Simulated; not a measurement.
# BaY2NiO5, PBE +U: a self-consistent calculation at fixed positions

Program: an electronic-structure code (development build), plane waves with its own PAW datasets. The cell is strained, with displaced atoms. It was generated, and needn't be a real material.

## Input

Lengths are in Å, energies in eV and positions fractional. Keys for the starting density, mixing and convergence are left out.

```yaml
crystal:
  lattice:
    - [0.032227, 5.889056, 0.027573]
    - [3.814085, 0.021039, -0.011008]
    - [1.939726, 2.927951, -5.646734]
  atoms:
    - { symbol: Ba, position: [0.493361, 0.007034, 0.992243] }
    - { symbol: "Y", position: [0.205004, 0.231732, 0.587066] }
    - { symbol: "Y", position: [0.801125, 0.802278, 0.396319] }
    - { symbol: Ni, position: [0.016675, 0.501424, 0.994914] }
    - { symbol: O, position: [0.374609, 0.650328, 0.703426] }
    - { symbol: O, position: [0.901651, 0.63293, 0.710344] }
    - { symbol: O, position: [0.602713, 0.349311, 0.302907] }
    - { symbol: O, position: [0.082296, 0.336133, 0.310929] }
    - { symbol: O, position: [0.995853, 0.009194, 0.005911] }
kpoints:
  mp_grid: { grid: [4, 5, 3], shift: [0.5, 0.5, 0.5] }
magnetization:
  spin_polarized: true
scf:
  occupations: { method: fermi_dirac }
hamiltonian:
  pseudopotentials: { kind: paw }
  xc: pbe
  hubbard:
    projectors: all-electron-ortho-atomic
    sites: [{ species: Ni, l: d, u_eff: 2.65 }]
basis:
  ecutwfc: 420
```

## Result

- Free energy: -22334.7684 eV per cell, -2481.6409 eV per atom (its zero depends on the PAW datasets)
- Energy extrapolated to zero smearing: -22334.7683 eV per cell
- Valence electrons: 80
- k-points at the start of the run: 30
- Spin: collinear
- Total spin moment of the cell: about 2.0 μB

Electrons near each atom are the smooth valence density's integral over a sphere (radii in Å: Ba 1.40, Y 1.40, Ni 1.38, O 0.95). The spheres may overlap, only waves up to 11 Å⁻¹ are summed, and the values aren't ionic charges. The spin moments are the program's own, from other spheres that don't overlap.

| Atom | Electrons | Spin moment, μB |
|---|---|---|
| Ba 1 | 7.36 | 0.00 |
| Y 2 | 9.05 | 0.01 |
| Y 3 | 8.98 | 0.01 |
| Ni 4 | 17.90 | 1.54 |
| O 5 | 5.67 | 0.07 |
| O 6 | 5.64 | 0.07 |
| O 7 | 5.65 | 0.06 |
| O 8 | 5.68 | 0.06 |
| O 9 | 5.79 | 0.07 |

Eigenvalues of the Hubbard occupation matrices (spin up; spin down):

- Ni 4 3d: 0.99 0.99 0.99 1.00 1.00; 0.19 0.23 0.98 0.99 0.99

Long-wave Fourier components of the smooth valence density, as its integral over the cell times exp(-iG·r), in electrons:

| h k l | d, Å | Re | Im |
|---|---|---|---|
| 0 0 1 | 5.655 | 8.01 | 0.25 |
| 1 0 0 | 5.244 | 20.8 | -2.02 |
| 1 0 1 | 5.203 | 20.7 | -1.01 |
| 0 1 1 | 3.620 | -12.1 | -1.10 |
| 0 1 0 | 3.607 | -14.1 | -1.28 |
| 1 1 1 | 3.217 | -2.76 | -0.29 |
| 1 0 -1 | 3.189 | 4.37 | -0.99 |
| 1 -1 0 | 3.185 | -3.05 | 2.34 |
| 1 0 2 | 3.161 | 4.73 | -1.75 |
| 2 0 1 | 2.944 | 13.4 | -3.13 |
| 0 0 2 | 2.827 | 9.98 | 2.37 |
| 1 1 0 | 2.797 | -19.6 | 1.82 |
| 1 1 2 | 2.796 | -18.9 | -0.06 |
| 1 -1 -1 | 2.787 | -18.7 | 2.41 |

This state isn't known to be the ground state.
